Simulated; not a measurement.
# Cu2S2Cl2, LDA with spin-orbit coupling: a self-consistent calculation at fixed positions

Program: an electronic-structure code (development build), plane waves with its own PAW datasets. The cell is a known structure type with other elements put in, at an estimated volume. It was generated, and needn't be a real material.

## Input

Lengths are in Å, energies in eV and positions fractional. Keys for the starting density, mixing and convergence are left out.

```yaml
crystal:
  lattice:
    - [4.11519232, 0.0, 0.0]
    - [0.0, 8.72420703, 0.0]
    - [0.0, 0.0, 3.62136892]
  atoms:
    - { symbol: Cu, position: [0.0, 0.097, 0.5], spin: 1, spin_axis: [0.0, 0.0, 1.0] }
    - { symbol: Cu, position: [0.5, 0.903, 0.0], spin: 1, spin_axis: [0.0, 0.0, 1.0] }
    - { symbol: S, position: [0.0, 0.917, 0.0] }
    - { symbol: S, position: [0.5, 0.083, 0.5] }
    - { symbol: Cl, position: [0.0, 0.305, 0.0] }
    - { symbol: Cl, position: [0.5, 0.695, 0.5] }
kpoints:
  mp_grid: { grid: [5, 2, 5], shift: [0.5, 0.0, 0.5] }
magnetization:
  noncollinear: true
  spin_orbit: true
scf:
  occupations: { method: fermi_dirac }
hamiltonian:
  pseudopotentials: { kind: paw_fr }
  xc: lda
basis:
  ecutwfc: 420
```

## Result

- Free energy: -16938.7108 eV per cell, -2823.1185 eV per atom (its zero depends on the PAW datasets)
- Energy extrapolated to zero smearing: -16938.5995 eV per cell
- Valence electrons: 64
- k-points at the start of the run: 18
- Spin: spinor wavefunctions, with every site's spin moment under 0.01 μB

Electrons near each atom are the smooth valence density's integral over a sphere (radii in Å: Cu 1.40, S 1.32, Cl 1.28). The spheres may overlap, only waves up to 11 Å⁻¹ are summed, and the values aren't ionic charges.

| Atom | Electrons |
|---|---|
| Cu 1 | 19.20 |
| Cu 2 | 19.20 |
| S 3 | 5.58 |
| S 4 | 5.58 |
| Cl 5 | 6.05 |
| Cl 6 | 6.05 |

Long-wave Fourier components of the smooth valence density, as its integral over the cell times exp(-iG·r), in electrons:

| h k l | d, Å | Re | Im |
|---|---|---|---|
| 0 1 0 | 8.724 | 34.8 | 0.00 |
| 0 2 0 | 4.362 | 7.62 | 0.00 |
| 1 1 0 | 3.722 | 0.00 | -22.9 |
| 1 -1 0 | 3.722 | 0.00 | 22.9 |
| 0 1 1 | 3.345 | 0.00 | 12.7 |
| 0 1 -1 | 3.345 | 0.00 | 12.7 |
| 1 2 0 | 2.993 | 0.00 | -18.5 |
| 1 -2 0 | 2.993 | 0.00 | 18.5 |
| 0 3 0 | 2.908 | -1.39 | 0.00 |
| 0 2 1 | 2.786 | 0.00 | 33.9 |
| 0 2 -1 | 2.786 | 0.00 | 33.9 |
| 1 0 1 | 2.719 | -17.4 | 0.00 |
| 1 0 -1 | 2.719 | -17.4 | 0.00 |
| 1 1 1 | 2.595 | -20.5 | 0.00 |

This state isn't known to be the ground state.
